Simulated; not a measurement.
# F3Sc, a composed functional: a self-consistent calculation at fixed positions

Program: an electronic-structure code (development build), plane waves with its own PAW datasets. The cell is a known structure type with other elements put in, at an estimated volume. It was generated, and needn't be a real material.

## Input

Lengths are in Å, energies in eV and positions fractional. Keys for the starting density, mixing and convergence are left out.

```yaml
crystal:
  lattice:
    - [4.054193, 0.0, 0.0]
    - [0.0, 4.054193, 0.0]
    - [0.0, 0.0, 4.054193]
  atoms:
    - { symbol: F, position: [0.5, 0.0, 0.0] }
    - { symbol: F, position: [0.0, 0.5, 0.0] }
    - { symbol: F, position: [0.0, 0.0, 0.5] }
    - { symbol: Sc, position: [0.0, 0.0, 0.0] }
kpoints:
  mp_grid: { grid: [5, 5, 5], shift: [0.5, 0.5, 0.5] }
magnetization:
  spin_polarized: false
scf:
  occupations: { method: fermi_dirac }
  lower_state_search: "off"
hamiltonian:
  pseudopotentials: { kind: paw }
  xc: { exchange: r2scan, correlation: pbesol }
basis:
  ecutwfc: 500
```

## Result

- Free energy: -4586.3483 eV per cell, -1146.5871 eV per atom (its zero depends on the PAW datasets)
- Energy extrapolated to zero smearing: -4586.3483 eV per cell
- Valence electrons: 32
- k-points at the start of the run: 10
- Spin: not polarised

Electrons near each atom are the smooth valence density's integral over a sphere (radii in Å: F 0.96, Sc 1.40). The spheres may overlap, only waves up to 11 Å⁻¹ are summed, and the values aren't ionic charges.

| Atom | Electrons |
|---|---|
| F 1 | 6.79 |
| F 2 | 6.79 |
| F 3 | 6.79 |
| Sc 4 | 9.96 |

Long-wave Fourier components of the smooth valence density, as its integral over the cell times exp(-iG·r), in electrons:

| h k l | d, Å | Re | Im |
|---|---|---|---|
| 0 0 1 | 4.054 | 13.7 | 0.00 |
| 0 1 0 | 4.054 | 13.7 | 0.00 |
| 1 0 0 | 4.054 | 13.7 | 0.00 |
| 0 1 1 | 2.867 | 0.55 | 0.00 |
| 0 1 -1 | 2.867 | 0.55 | 0.00 |
| 1 0 1 | 2.867 | 0.55 | 0.00 |
| 1 0 -1 | 2.867 | 0.55 | 0.00 |
| 1 1 0 | 2.867 | 0.55 | 0.00 |
| 1 -1 0 | 2.867 | 0.55 | 0.00 |
| 1 1 1 | 2.341 | -9.12 | 0.00 |
| 1 1 -1 | 2.341 | -9.12 | 0.00 |
| 1 -1 1 | 2.341 | -9.12 | 0.00 |
| 1 -1 -1 | 2.341 | -9.12 | 0.00 |
| 0 0 2 | 2.027 | 16.5 | 0.00 |

This state isn't known to be the ground state.
